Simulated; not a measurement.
# ScSr, PBE: a self-consistent calculation at fixed positions

Program: an electronic-structure code (development build), plane waves with its own PAW datasets. The cell is a known structure type with other elements put in, then strained and with its atoms displaced. It was generated, and needn't be a real material.

## Input

Lengths are in Å, energies in eV and positions fractional. Keys for the starting density, mixing and convergence are left out.

```yaml
crystal:
  lattice:
    - [3.744639, 0.062034, 0.029814]
    - [0.062034, 3.706961, -0.033525]
    - [0.029814, -0.033525, 3.89014]
  atoms:
    - { symbol: Sc, position: [0.520809, 0.499567, 0.491988] }
    - { symbol: Sr, position: [0.989022, 0.028446, 0.987569] }
kpoints:
  mp_grid: { grid: [5, 5, 5], shift: [0.5, 0.5, 0.5] }
magnetization:
  spin_polarized: false
scf:
  occupations: { method: fermi_dirac }
  lower_state_search: "off"
hamiltonian:
  pseudopotentials: { kind: paw }
  xc: pbe
basis:
  ecutwfc: 420
```

## Result

- Free energy: -5678.6706 eV per cell, -2839.3353 eV per atom (its zero depends on the PAW datasets)
- Energy extrapolated to zero smearing: -5678.6198 eV per cell
- Valence electrons: 21
- k-points at the start of the run: 63
- Spin: not polarised

Electrons near each atom are the smooth valence density's integral over a sphere (radii in Å: Sc 1.40, Sr 1.40). The spheres may overlap, only waves up to 11 Å⁻¹ are summed, and the values aren't ionic charges.

| Atom | Electrons |
|---|---|
| Sc 1 | 9.52 |
| Sr 2 | 8.25 |

Long-wave Fourier components of the smooth valence density, as its integral over the cell times exp(-iG·r), in electrons:

| h k l | d, Å | Re | Im |
|---|---|---|---|
| 0 0 1 | 3.889 | -1.61 | 0.08 |
| 1 0 0 | 3.743 | -1.56 | 1.35 |
| 0 1 0 | 3.705 | -1.71 | -1.03 |
| 1 0 1 | 2.719 | 9.71 | 0.13 |
| 0 1 -1 | 2.707 | 9.59 | -1.29 |
| 1 1 0 | 2.678 | 9.55 | -1.16 |
| 1 0 -1 | 2.675 | 9.51 | -1.06 |
| 0 1 1 | 2.659 | 9.51 | -0.09 |
| 1 -1 0 | 2.590 | 9.13 | 0.20 |
| 1 1 -1 | 2.208 | -1.67 | 0.28 |
| 1 1 1 | 2.204 | -1.69 | 0.26 |
| 1 -1 1 | 2.180 | -1.84 | 1.29 |
| 1 -1 -1 | 2.132 | -1.68 | 1.27 |
| 0 0 2 | 1.945 | 6.24 | 0.75 |

This state isn't known to be the ground state.
